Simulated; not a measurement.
# Mo2P3Ho2, PBE: a self-consistent calculation at fixed positions

Program: an electronic-structure code (development build), plane waves with its own PAW datasets. The cell is a known structure type with other elements put in, then strained and with its atoms displaced. It was generated, and needn't be a real material.

## Input

Lengths are in Å, energies in eV and positions fractional. Keys for the starting density, mixing and convergence are left out.

```yaml
crystal:
  lattice:
    - [-0.114136, 3.44427, -0.066767]
    - [6.294327, -1.921498, 0.025488]
    - [2.215109, 0.035423, -5.872023]
  atoms:
    - { symbol: Mo, position: [0.167386, 0.306027, 0.671621] }
    - { symbol: Mo, position: [0.842689, 0.699389, 0.316714] }
    - { symbol: P, position: [0.009523, 0.009385, 0.984378] }
    - { symbol: Ho, position: [0.399726, 0.790963, 0.837545] }
    - { symbol: Ho, position: [0.600933, 0.231327, 0.181974] }
    - { symbol: P, position: [0.751224, 0.48832, 0.748347] }
    - { symbol: P, position: [0.244979, 0.481214, 0.271548] }
kpoints:
  mp_grid: { grid: [6, 3, 3], shift: [0.0, 0.5, 0.5] }
magnetization:
  spin_polarized: false
scf:
  occupations: { method: fermi_dirac }
  lower_state_search: "off"
hamiltonian:
  pseudopotentials: { kind: paw }
  xc: pbe
basis:
  ecutwfc: 420
```

## Result

- Free energy: -34816.8482 eV per cell, -4973.8355 eV per atom (its zero depends on the PAW datasets)
- Energy extrapolated to zero smearing: -34816.2110 eV per cell
- Valence electrons: 85
- k-points at the start of the run: 28
- Spin: not polarised

Electrons near each atom are the smooth valence density's integral over a sphere (radii in Å: Mo 1.40, P 1.39, Ho 1.40). The spheres may overlap, only waves up to 11 Å⁻¹ are summed, and the values aren't ionic charges.

| Atom | Electrons |
|---|---|
| Mo 1 | 13.31 |
| Mo 2 | 12.99 |
| P 3 | 5.39 |
| Ho 4 | 19.19 |
| Ho 5 | 19.25 |
| P 6 | 5.40 |
| P 7 | 5.51 |

Long-wave Fourier components of the smooth valence density, as its integral over the cell times exp(-iG·r), in electrons:

| h k l | d, Å | Re | Im |
|---|---|---|---|
| 0 0 1 | 5.866 | 10.2 | -1.04 |
| 0 1 0 | 5.821 | -4.81 | -1.32 |
| 0 1 1 | 5.146 | -1.05 | 4.24 |
| 0 1 -1 | 3.549 | 19.0 | 0.10 |
| 1 -1 0 | 3.365 | -7.97 | -1.59 |
| 1 0 0 | 3.232 | -12.0 | -0.38 |
| 0 1 2 | 3.099 | -27.8 | 4.65 |
| 0 2 1 | 3.079 | -22.2 | 4.16 |
| 1 0 1 | 3.006 | 10.4 | 0.11 |
| 1 -1 -1 | 3.006 | 11.6 | 0.42 |
| 0 0 2 | 2.933 | -25.8 | 1.89 |
| 0 2 0 | 2.910 | -31.1 | 4.37 |
| 1 -1 1 | 2.839 | -34.2 | -0.80 |
| 1 0 -1 | 2.683 | -31.9 | -0.42 |

This state isn't known to be the ground state.
